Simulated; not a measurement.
# NIrMn, PBE: a self-consistent calculation at fixed positions

Program: an electronic-structure code (development build), plane waves with its own PAW datasets. The cell is a known structure type with other elements put in, then strained and with its atoms displaced. It was generated, and needn't be a real material.

## Input

Lengths are in Å, energies in eV and positions fractional. Keys for the starting density, mixing and convergence are left out.

```yaml
crystal:
  lattice:
    - [-0.004896, 2.667913, 2.754439]
    - [2.67669, -0.023217, 2.77276]
    - [2.672267, 2.681812, -0.018795]
  atoms:
    - { symbol: "N", position: [0.918418, 0.079397, 0.0044] }
    - { symbol: Ir, position: [0.362687, 0.279382, 0.148626] }
    - { symbol: Mn, position: [0.544338, 0.470724, 0.47822] }
kpoints:
  mp_grid: { grid: [6, 6, 6], shift: [0.0, 0.0, 0.5] }
magnetization:
  spin_polarized: false
scf:
  occupations: { method: fermi_dirac, width: 0.0145 }
  lower_state_search: "off"
hamiltonian:
  pseudopotentials: { kind: paw }
  xc: pbe
basis:
  ecutwfc: 420
```

## Result

- Free energy: -16212.8911 eV per cell, -5404.2970 eV per atom (its zero depends on the PAW datasets)
- Energy extrapolated to zero smearing: -16212.8901 eV per cell
- Valence electrons: 37
- k-points at the start of the run: 108
- Spin: not polarised

Electrons near each atom are the smooth valence density's integral over a sphere (radii in Å: N 1.02, Ir 1.40, Mn 1.40). The spheres may overlap, only waves up to 11 Å⁻¹ are summed, and the values aren't ionic charges.

| Atom | Electrons |
|---|---|
| N 1 | 4.91 |
| Ir 2 | 16.84 |
| Mn 3 | 15.36 |

Long-wave Fourier components of the smooth valence density, as its integral over the cell times exp(-iG·r), in electrons:

| h k l | d, Å | Re | Im |
|---|---|---|---|
| 0 1 0 | 3.148 | -9.40 | -13.7 |
| 0 0 1 | 3.141 | -1.03 | -9.78 |
| 1 0 0 | 3.120 | -14.0 | -3.27 |
| 1 1 1 | 3.113 | -4.61 | 9.37 |
| 1 1 0 | 2.773 | 7.30 | 6.23 |
| 1 0 1 | 2.686 | 3.48 | 0.67 |
| 0 1 1 | 2.677 | 3.94 | -2.27 |
| 0 1 -1 | 1.943 | 12.6 | -4.40 |
| 1 0 -1 | 1.926 | 9.32 | -7.18 |
| 1 2 1 | 1.926 | 13.4 | -1.51 |
| 2 1 1 | 1.916 | 11.6 | -5.20 |
| 1 -1 0 | 1.899 | 11.9 | -4.34 |
| 1 1 2 | 1.893 | 13.5 | 3.08 |
| 1 2 0 | 1.668 | -1.42 | 0.45 |

This state isn't known to be the ground state.
